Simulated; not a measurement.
# Ga2LiNa, PBE: a self-consistent calculation at fixed positions

Program: an electronic-structure code (development build), plane waves with its own PAW datasets. The cell is a known structure type with other elements put in, then strained and with its atoms displaced. It was generated, and needn't be a real material.

## Input

Lengths are in Å, energies in eV and positions fractional. Keys for the starting density, mixing and convergence are left out.

```yaml
crystal:
  lattice:
    - [-0.040413, 3.164655, 3.246405]
    - [3.137642, 0.053654, 3.152338]
    - [3.212802, 3.145749, -0.021506]
  atoms:
    - { symbol: Ga, position: [0.224673, 0.260654, 0.263717] }
    - { symbol: Ga, position: [0.792461, 0.717664, 0.740119] }
    - { symbol: Li, position: [0.498982, 0.518326, 0.521612] }
    - { symbol: Na, position: [0.037221, 0.99707, 0.977072] }
kpoints:
  mp_grid: { grid: [5, 5, 5], shift: [0.0, 0.5, 0.5] }
magnetization:
  spin_polarized: false
scf:
  occupations: { method: fermi_dirac }
  lower_state_search: "off"
hamiltonian:
  pseudopotentials: { kind: paw }
  xc: pbe
basis:
  ecutwfc: 420
```

## Result

- Free energy: -9256.9048 eV per cell, -2314.2262 eV per atom (its zero depends on the PAW datasets)
- Energy extrapolated to zero smearing: -9256.8876 eV per cell
- Valence electrons: 38
- k-points at the start of the run: 63
- Spin: not polarised

Electrons near each atom are the smooth valence density's integral over a sphere (radii in Å: Ga 1.40, Li 1.40, Na 1.40). The spheres may overlap, only waves up to 11 Å⁻¹ are summed, and the values aren't ionic charges.

| Atom | Electrons |
|---|---|
| Ga 1 | 11.93 |
| Ga 2 | 11.93 |
| Li 3 | 2.92 |
| Na 4 | 8.68 |

Long-wave Fourier components of the smooth valence density, as its integral over the cell times exp(-iG·r), in electrons:

| h k l | d, Å | Re | Im |
|---|---|---|---|
| 1 0 0 | 3.726 | 9.16 | -1.92 |
| 0 0 1 | 3.697 | 3.53 | 1.34 |
| 1 1 1 | 3.666 | 5.05 | 0.01 |
| 0 1 0 | 3.584 | 2.38 | 0.19 |
| 1 1 0 | 3.208 | -10.1 | -1.95 |
| 0 1 1 | 3.194 | -9.71 | -0.42 |
| 1 0 1 | 3.128 | -9.69 | 0.36 |
| 1 0 -1 | 2.305 | 21.7 | -2.53 |
| 2 1 1 | 2.266 | 21.8 | -2.85 |
| 1 1 2 | 2.248 | 22.2 | -0.32 |
| 1 2 1 | 2.223 | 21.9 | 0.20 |
| 1 -1 0 | 2.222 | 21.0 | -2.94 |
| 0 1 -1 | 2.214 | 22.0 | 0.52 |
| 2 1 0 | 1.959 | -0.65 | -1.96 |

This state isn't known to be the ground state.
